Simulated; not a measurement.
# Sr4Pd3In2, LDA: a self-consistent calculation at fixed positions

Program: an electronic-structure code (development build), plane waves with its own PAW datasets. The cell is a crystal's, with a point defect. It was generated, and needn't be a real material.

## Input

Lengths are in Å, energies in eV and positions fractional. Keys for the starting density, mixing and convergence are left out.

```yaml
crystal:
  lattice:
    - [-0.034402, 5.902715, 0.075246]
    - [5.235668, -2.981248, 0.054824]
    - [1.812695, -0.111822, -8.053207]
  atoms:
    - { symbol: Sr, position: [0.494275, 0.717558, 0.648374] }
    - { symbol: Sr, position: [0.806859, 0.30424, 0.854463] }
    - { symbol: Sr, position: [0.517494, 0.30566, 0.35067] }
    - { symbol: Sr, position: [0.210258, 0.709494, 0.139589] }
    - { symbol: Pd, position: [0.27845, 0.281111, 0.985754] }
    - { symbol: Pd, position: [0.015702, 0.754323, 0.484957] }
    - { symbol: Pd, position: [0.741491, 0.750499, 0.984611] }
    - { symbol: In, position: [0.118917, 0.982929, 0.736175] }
    - { symbol: In, position: [0.858098, 0.992267, 0.257709] }
kpoints:
  mp_grid: { grid: [4, 4, 3], shift: [0.0, 0.0, 0.5] }
magnetization:
  spin_polarized: false
scf:
  occupations: { method: methfessel_paxton, width: 0.0313 }
  lower_state_search: "off"
hamiltonian:
  pseudopotentials: { kind: paw }
  xc: lda
basis:
  ecutwfc: 420
```

## Result

- Free energy: -45230.3115 eV per cell, -5025.5902 eV per atom (its zero depends on the PAW datasets)
- Energy extrapolated to zero smearing: -45230.3114 eV per cell
- Valence electrons: 120
- k-points at the start of the run: 26
- Spin: not polarised

Electrons near each atom are the smooth valence density's integral over a sphere (radii in Å: Sr 1.40, Pd 1.40, In 1.40). The spheres may overlap, only waves up to 11 Å⁻¹ are summed, and the values aren't ionic charges.

| Atom | Electrons |
|---|---|
| Sr 1 | 8.07 |
| Sr 2 | 8.07 |
| Sr 3 | 8.04 |
| Sr 4 | 8.06 |
| Pd 5 | 17.24 |
| Pd 6 | 17.35 |
| Pd 7 | 17.29 |
| In 8 | 11.61 |
| In 9 | 11.57 |

Long-wave Fourier components of the smooth valence density, as its integral over the cell times exp(-iG·r), in electrons:

| h k l | d, Å | Re | Im |
|---|---|---|---|
| 0 0 1 | 8.082 | 15.8 | 1.68 |
| 1 -1 0 | 5.124 | 32.2 | -14.1 |
| 0 1 0 | 5.111 | 10.3 | 17.9 |
| 1 0 0 | 5.098 | 16.1 | 0.04 |
| 0 1 1 | 4.778 | -4.67 | -14.9 |
| 1 -1 -1 | 4.591 | 16.8 | 13.9 |
| 1 0 1 | 4.473 | -3.57 | 1.16 |
| 1 0 -1 | 4.166 | -13.7 | 1.35 |
| 1 -1 1 | 4.104 | 22.0 | 17.6 |
| 0 0 2 | 4.041 | 16.5 | 7.06 |
| 0 1 -1 | 3.972 | -4.92 | -13.6 |
| 0 1 2 | 3.537 | 0.18 | 9.93 |
| 1 -1 -2 | 3.382 | 4.55 | -16.0 |
| 1 0 2 | 3.296 | -11.1 | -0.57 |

This state isn't known to be the ground state.
